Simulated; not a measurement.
# Bi4Au8, r2SCAN: a self-consistent calculation at fixed positions

Program: an electronic-structure code (development build), plane waves with its own PAW datasets. The cell is a slab in vacuum. It was generated, and needn't be a real material.

## Input

Lengths are in Å, energies in eV and positions fractional. Keys for the starting density, mixing and convergence are left out.

```yaml
crystal:
  lattice:
    - [5.562481, 0.0, 0.0]
    - [2.750485, -4.675325, 0.0]
    - [0.0, 0.0, 25.67221465]
  atoms:
    - { symbol: Bi, position: [0.277295, 0.305193, 0.45943256] }
    - { symbol: Bi, position: [0.633886, 0.594067, 0.64054216] }
    - { symbol: Bi, position: [0.26165, 0.271688, 0.33109726] }
    - { symbol: Bi, position: [0.657558, 0.626386, 0.51094984] }
    - { symbol: Au, position: [0.735695, 0.788286, 0.39854373] }
    - { symbol: Au, position: [0.109119, 0.066307, 0.56880837] }
    - { symbol: Au, position: [0.235951, 0.815174, 0.39782733] }
    - { symbol: Au, position: [0.62634, 0.114568, 0.5679354] }
    - { symbol: Au, position: [0.802453, 0.259145, 0.40879933] }
    - { symbol: Au, position: [0.152849, 0.63355, 0.5770802] }
    - { symbol: Au, position: [0.958841, 0.915068, 0.48675251] }
    - { symbol: Au, position: [0.277913, 0.294775, 0.66890274] }
kpoints:
  mp_grid: { grid: [4, 4, 1], shift: [0.5, 0.0, 0.0] }
magnetization:
  spin_polarized: false
scf:
  occupations: { method: fermi_dirac }
  lower_state_search: "off"
hamiltonian:
  pseudopotentials: { kind: paw }
  xc: r2scan
efield:
  axis: 3
  dipole_correction: true
basis:
  ecutwfc: 500
```

## Result

- Free energy: -154945.5643 eV per cell, -12912.1304 eV per atom (its zero depends on the PAW datasets)
- Energy extrapolated to zero smearing: -154945.4474 eV per cell
- Valence electrons: 212
- k-points at the start of the run: 8
- Spin: not polarised

Electrons near each atom are the smooth valence density's integral over a sphere (radii in Å: Bi 1.40, Au 1.40). The spheres may overlap, only waves up to 11 Å⁻¹ are summed, and the values aren't ionic charges.

| Atom | Electrons |
|---|---|
| Bi 1 | 12.78 |
| Bi 2 | 12.66 |
| Bi 3 | 12.67 |
| Bi 4 | 12.80 |
| Au 5 | 17.93 |
| Au 6 | 18.28 |
| Au 7 | 18.05 |
| Au 8 | 18.02 |
| Au 9 | 18.11 |
| Au 10 | 18.24 |
| Au 11 | 18.23 |
| Au 12 | 17.68 |

Long-wave Fourier components of the smooth valence density, as its integral over the cell times exp(-iG·r), in electrons:

| h k l | d, Å | Re | Im |
|---|---|---|---|
| 0 0 1 | 25.672 | -171 | 2.44 |
| 0 0 2 | 12.836 | 77.7 | -0.42 |
| 0 0 3 | 8.557 | 5.91 | -4.02 |
| 0 0 4 | 6.418 | -40.9 | 3.52 |
| 0 0 5 | 5.134 | 35.5 | 6.41 |
| 1 0 0 | 4.794 | 10.9 | -12.6 |
| 1 1 0 | 4.767 | -1.13 | 12.0 |
| 1 0 1 | 4.713 | -6.09 | -3.88 |
| 1 0 -1 | 4.713 | -20.9 | 9.30 |
| 1 1 1 | 4.687 | -12.8 | -14.0 |
| 1 1 -1 | 4.687 | -3.38 | -7.45 |
| 0 1 0 | 4.675 | 11.0 | -5.48 |
| 0 1 1 | 4.600 | -7.84 | -12.2 |
| 0 1 -1 | 4.600 | -20.9 | 7.00 |

This state isn't known to be the ground state.
